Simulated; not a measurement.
# SrN2C, r2SCAN: a self-consistent calculation at fixed positions

Program: an electronic-structure code (development build), plane waves with its own PAW datasets. The cell is strained, with displaced atoms. It was generated, and needn't be a real material.

## Input

Lengths are in Å, energies in eV and positions fractional. Keys for the starting density, mixing and convergence are left out.

```yaml
crystal:
  lattice:
    - [1.898194, 3.408733, 0.013947]
    - [-2.069435, 3.507599, -0.043909]
    - [-1.939411, 1.180342, 4.969268]
  atoms:
    - { symbol: Sr, position: [0.494335, 0.019765, 0.503026] }
    - { symbol: "N", position: [0.099306, 0.82954, 0.227796] }
    - { symbol: "N", position: [0.895067, 0.163184, 0.76743] }
    - { symbol: C, position: [0.994545, 0.997918, 0.002848] }
kpoints:
  mp_grid: { grid: [6, 6, 4], shift: [0.0, 0.5, 0.0] }
magnetization:
  spin_polarized: false
scf:
  occupations: { method: fermi_dirac }
  lower_state_search: "off"
hamiltonian:
  pseudopotentials: { kind: paw }
  xc: r2scan
basis:
  ecutwfc: 500
```

## Result

- Free energy: -4579.6940 eV per cell, -1144.9235 eV per atom (its zero depends on the PAW datasets)
- Energy extrapolated to zero smearing: -4579.6940 eV per cell
- Valence electrons: 24
- k-points at the start of the run: 72
- Spin: not polarised

Electrons near each atom are the smooth valence density's integral over a sphere (radii in Å: Sr 1.40, N 1.02, C 1.06). The spheres may overlap, only waves up to 11 Å⁻¹ are summed, and the values aren't ionic charges.

| Atom | Electrons |
|---|---|
| Sr 1 | 8.03 |
| N 2 | 5.59 |
| N 3 | 5.49 |
| C 4 | 5.80 |

Long-wave Fourier components of the smooth valence density, as the integral over the cell of the density times exp(-iG·r), in electrons:

| h k l | d, Å | Re | Im |
|---|---|---|---|
| 0 0 1 | 5.002 | -2.99 | 0.12 |
| 0 1 1 | 3.399 | 4.34 | 1.02 |
| 1 1 0 | 3.372 | 4.27 | 0.87 |
| 1 0 0 | 3.300 | 3.29 | 0.00 |
| 0 1 0 | 3.218 | 11.0 | -0.50 |
| 1 1 1 | 3.129 | 10.8 | -0.25 |
| 1 0 -1 | 3.048 | 11.9 | 0.39 |
| 1 1 -1 | 2.551 | 3.79 | -0.18 |
| 1 0 1 | 2.532 | 2.46 | -0.02 |
| 0 1 2 | 2.527 | 3.74 | -0.73 |
| 0 0 2 | 2.501 | -0.48 | -0.39 |
| 0 1 -1 | 2.316 | -6.04 | 0.37 |
| 1 1 2 | 2.257 | -5.74 | 0.07 |
| 1 0 -2 | 2.217 | -4.77 | -0.05 |

This state isn't known to be the ground state.
